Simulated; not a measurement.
# Ni2F4, r2SCAN: a self-consistent calculation at fixed positions

Program: an electronic-structure code (development build), plane waves with its own PAW datasets. The cell is a known structure type with other elements put in, at an estimated volume. It was generated, and needn't be a real material.

## Input

Lengths are in Å, energies in eV and positions fractional. Keys for the starting density, mixing and convergence are left out.

```yaml
crystal:
  lattice:
    - [4.62533471, 0.0, 0.0]
    - [0.0, 4.62533471, 0.0]
    - [0.0, 0.0, 3.04047153]
  atoms:
    - { symbol: Ni, position: [0.0, 0.0, 0.0], spin: 2.0 }
    - { symbol: Ni, position: [0.5, 0.5, 0.5], spin: -2.0 }
    - { symbol: F, position: [0.304, 0.304, 0.0] }
    - { symbol: F, position: [0.696, 0.696, 0.0] }
    - { symbol: F, position: [0.804, 0.196, 0.5] }
    - { symbol: F, position: [0.196, 0.804, 0.5] }
kpoints:
  mp_grid: { grid: [4, 4, 6], shift: [0.0, 0.0, 0.0] }
magnetization:
  spin_polarized: true
scf:
  occupations: { method: gaussian, width: 0.0787 }
hamiltonian:
  pseudopotentials: { kind: paw }
  xc: r2scan
basis:
  ecutwfc: 500
```

## Result

- Free energy: -14931.5277 eV per cell, -2488.5879 eV per atom (its zero depends on the PAW datasets)
- Energy extrapolated to zero smearing: -14931.5277 eV per cell
- Valence electrons: 64
- k-points at the start of the run: 28
- Spin: collinear
- Total spin moment of the cell: about 0.0 μB

Electrons near each atom are the smooth valence density's integral over a sphere (radii in Å: Ni 1.38, F 0.96). The spheres may overlap, only waves up to 11 Å⁻¹ are summed, and the values aren't ionic charges. The spin moments are the program's own, from other spheres that don't overlap.

| Atom | Electrons | Spin moment, μB |
|---|---|---|
| Ni 1 | 17.67 | 1.70 |
| Ni 2 | 17.67 | -1.70 |
| F 3 | 6.77 | -0.04 |
| F 4 | 6.77 | -0.04 |
| F 5 | 6.77 | 0.04 |
| F 6 | 6.77 | 0.04 |

Long-wave Fourier components of the smooth valence density, as its integral over the cell times exp(-iG·r), in electrons:

| h k l | d, Å | Re | Im |
|---|---|---|---|
| 1 1 0 | 3.271 | 30.3 | 0.00 |
| 1 -1 0 | 3.271 | 30.3 | 0.00 |
| 0 1 1 | 2.541 | 18.1 | 0.00 |
| 0 1 -1 | 2.541 | 18.1 | 0.00 |
| 1 0 1 | 2.541 | 18.1 | 0.00 |
| 1 0 -1 | 2.541 | 18.1 | 0.00 |
| 0 2 0 | 2.313 | 9.08 | 0.00 |
| 2 0 0 | 2.313 | 9.08 | 0.00 |
| 1 1 1 | 2.227 | -15.8 | 0.00 |
| 1 1 -1 | 2.227 | -15.8 | 0.00 |
| 1 -1 1 | 2.227 | 15.8 | 0.00 |
| 1 -1 -1 | 2.227 | 15.8 | 0.00 |
| 1 2 0 | 2.068 | 9.83 | 0.00 |
| 1 -2 0 | 2.068 | -9.83 | 0.00 |

This state isn't known to be the ground state.
